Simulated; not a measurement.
# Nb3CsO10Sr2, PBE: a self-consistent calculation at fixed positions

Program: an electronic-structure code (development build), plane waves with its own PAW datasets. The cell is strained, with displaced atoms. It was generated, and needn't be a real material.

## Input

Lengths are in Å, energies in eV and positions fractional. Keys for the starting density, mixing and convergence are left out.

```yaml
crystal:
  lattice:
    - [3.89728342, 0.04577681, -0.0083227]
    - [0.04577681, 3.88229644, 0.0257365]
    - [-0.03282905, 0.10151813, 15.17452731]
  atoms:
    - { symbol: Nb, position: [0.00658838, 0.00586955, 0.28472244] }
    - { symbol: Nb, position: [0.00901105, 0.98385813, 0.71668612] }
    - { symbol: Cs, position: [0.49311749, 0.51256844, 0.50076795] }
    - { symbol: Nb, position: [0.01012252, 0.99463919, 0.99573569] }
    - { symbol: O, position: [0.9827444, 0.97260428, 0.12719302] }
    - { symbol: O, position: [0.99369802, 0.99504217, 0.87317877] }
    - { symbol: O, position: [0.97925797, 0.51005559, 0.00573365] }
    - { symbol: O, position: [0.47829385, 0.99982625, 0.99320481] }
    - { symbol: Sr, position: [0.51508857, 0.49777956, 0.14520735] }
    - { symbol: Sr, position: [0.47276026, 0.49999927, 0.85589707] }
    - { symbol: O, position: [0.00394064, 0.99181585, 0.38905463] }
    - { symbol: O, position: [0.01689573, 0.00198633, 0.6122779] }
    - { symbol: O, position: [0.02053093, 0.51510183, 0.25814756] }
    - { symbol: O, position: [0.47447032, 0.02795376, 0.259255] }
    - { symbol: O, position: [0.0035191, 0.50564463, 0.74081733] }
    - { symbol: O, position: [0.51068242, 0.00431633, 0.74308445] }
kpoints:
  mp_grid: { grid: [5, 5, 2], shift: [0.0, 0.0, 0.0] }
magnetization:
  spin_polarized: false
scf:
  occupations: { method: fermi_dirac }
  lower_state_search: "off"
hamiltonian:
  pseudopotentials: { kind: paw }
  xc: pbe
basis:
  ecutwfc: 420
```

## Result

- Free energy: -32107.6556 eV per cell, -2006.7285 eV per atom (its zero depends on the PAW datasets)
- Energy extrapolated to zero smearing: -32107.6556 eV per cell
- Valence electrons: 128
- k-points at the start of the run: 26
- Spin: not polarised

Electrons near each atom are the smooth valence density's integral over a sphere (radii in Å: Nb 1.40, Cs 1.40, O 0.95, Sr 1.40). The spheres may overlap, only waves up to 11 Å⁻¹ are summed, and the values aren't ionic charges.

| Atom | Electrons |
|---|---|
| Nb 1 | 13.15 |
| Nb 2 | 13.12 |
| Cs 3 | 6.69 |
| Nb 4 | 12.64 |
| O 5 | 5.72 |
| O 6 | 5.79 |
| O 7 | 5.83 |
| O 8 | 5.85 |
| Sr 9 | 8.08 |
| Sr 10 | 8.09 |
| O 11 | 6.01 |
| O 12 | 6.00 |
| O 13 | 5.81 |
| O 14 | 5.82 |
| O 15 | 5.82 |
| O 16 | 5.80 |

Long-wave Fourier components of the smooth valence density, as its integral over the cell times exp(-iG·r), in electrons:

| h k l | d, Å | Re | Im |
|---|---|---|---|
| 0 0 1 | 15.173 | 20.4 | 0.39 |
| 0 0 2 | 7.587 | -16.2 | 0.87 |
| 0 0 3 | 5.058 | 14.3 | 0.87 |
| 1 0 0 | 3.896 | 29.3 | -3.24 |
| 0 1 0 | 3.881 | 29.1 | 2.33 |
| 0 0 4 | 3.793 | 23.1 | 0.94 |
| 1 0 -1 | 3.778 | 0.98 | 0.78 |
| 0 1 1 | 3.772 | 0.28 | 1.46 |
| 1 0 1 | 3.770 | 1.45 | 0.48 |
| 0 1 -1 | 3.748 | 2.06 | -0.04 |
| 0 1 2 | 3.474 | -5.13 | 2.39 |
| 1 0 -2 | 3.472 | -7.70 | 1.51 |
| 1 0 2 | 3.460 | -4.43 | 0.82 |
| 0 1 -2 | 3.437 | -6.68 | -0.80 |

This state isn't known to be the ground state.
